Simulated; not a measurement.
# Ta2I4O2, r2SCAN: a self-consistent calculation at fixed positions

Program: an electronic-structure code (development build), plane waves with its own PAW datasets. The cell is disordered. It was generated, and needn't be a real material.

## Input

Lengths are in Å, energies in eV and positions fractional. Keys for the starting density, mixing and convergence are left out.

```yaml
crystal:
  lattice:
    - [5.563564, -0.358153, -0.704693]
    - [0.222772, 7.225441, -0.401817]
    - [0.434536, -0.293387, 5.696493]
  atoms:
    - { symbol: Ta, position: [0.445256, 0.955009, 0.697993] }
    - { symbol: Ta, position: [0.959341, 0.266938, 0.77127] }
    - { symbol: I, position: [0.66006, 0.139688, 0.232789] }
    - { symbol: I, position: [0.919471, 0.53362, 0.318629] }
    - { symbol: I, position: [0.130627, 0.912091, 0.176777] }
    - { symbol: I, position: [0.472414, 0.523002, 0.868526] }
    - { symbol: O, position: [0.554459, 0.755091, 0.257679] }
    - { symbol: O, position: [0.020587, 0.729707, 0.733559] }
kpoints:
  mp_grid: { grid: [3, 3, 3], shift: [0.0, 0.5, 0.0] }
magnetization:
  spin_polarized: false
scf:
  occupations: { method: fermi_dirac }
  lower_state_search: "off"
hamiltonian:
  pseudopotentials: { kind: paw }
  xc: r2scan
basis:
  ecutwfc: 500
```

## Result

- Free energy: -51121.4338 eV per cell, -6390.1792 eV per atom (its zero depends on the PAW datasets)
- Energy extrapolated to zero smearing: -51121.2771 eV per cell
- Valence electrons: 106
- k-points at the start of the run: 14
- Spin: not polarised

Electrons near each atom are the smooth valence density's integral over a sphere (radii in Å: Ta 1.40, I 1.40, O 0.95). The spheres may overlap, only waves up to 11 Å⁻¹ are summed, and the values aren't ionic charges.

| Atom | Electrons |
|---|---|
| Ta 1 | 10.44 |
| Ta 2 | 10.49 |
| I 3 | 14.98 |
| I 4 | 14.88 |
| I 5 | 14.91 |
| I 6 | 14.94 |
| O 7 | 5.35 |
| O 8 | 5.32 |

Long-wave Fourier components of the smooth valence density, as the integral over the cell of the density times exp(-iG·r), in electrons:

| h k l | d, Å | Re | Im |
|---|---|---|---|
| 0 1 0 | 7.197 | 1.64 | 5.17 |
| 0 0 1 | 5.683 | 8.81 | -9.61 |
| 1 0 0 | 5.611 | 1.02 | 6.32 |
| 0 1 -1 | 4.708 | -4.47 | 9.08 |
| 1 -1 0 | 4.494 | -19.6 | -7.88 |
| 1 1 0 | 4.359 | 9.28 | -7.95 |
| 0 1 1 | 4.247 | 3.29 | -10.2 |
| 1 0 -1 | 4.095 | -18.8 | 3.63 |
| 1 0 1 | 3.897 | 5.67 | -14.5 |
| 1 1 -1 | 3.643 | 12.9 | -0.48 |
| 0 2 0 | 3.599 | 14.1 | -4.46 |
| 1 -1 1 | 3.571 | -2.35 | 14.7 |
| 1 -1 -1 | 3.480 | 27.4 | -10.5 |
| 1 1 1 | 3.300 | 25.0 | 3.64 |

This state isn't known to be the ground state.
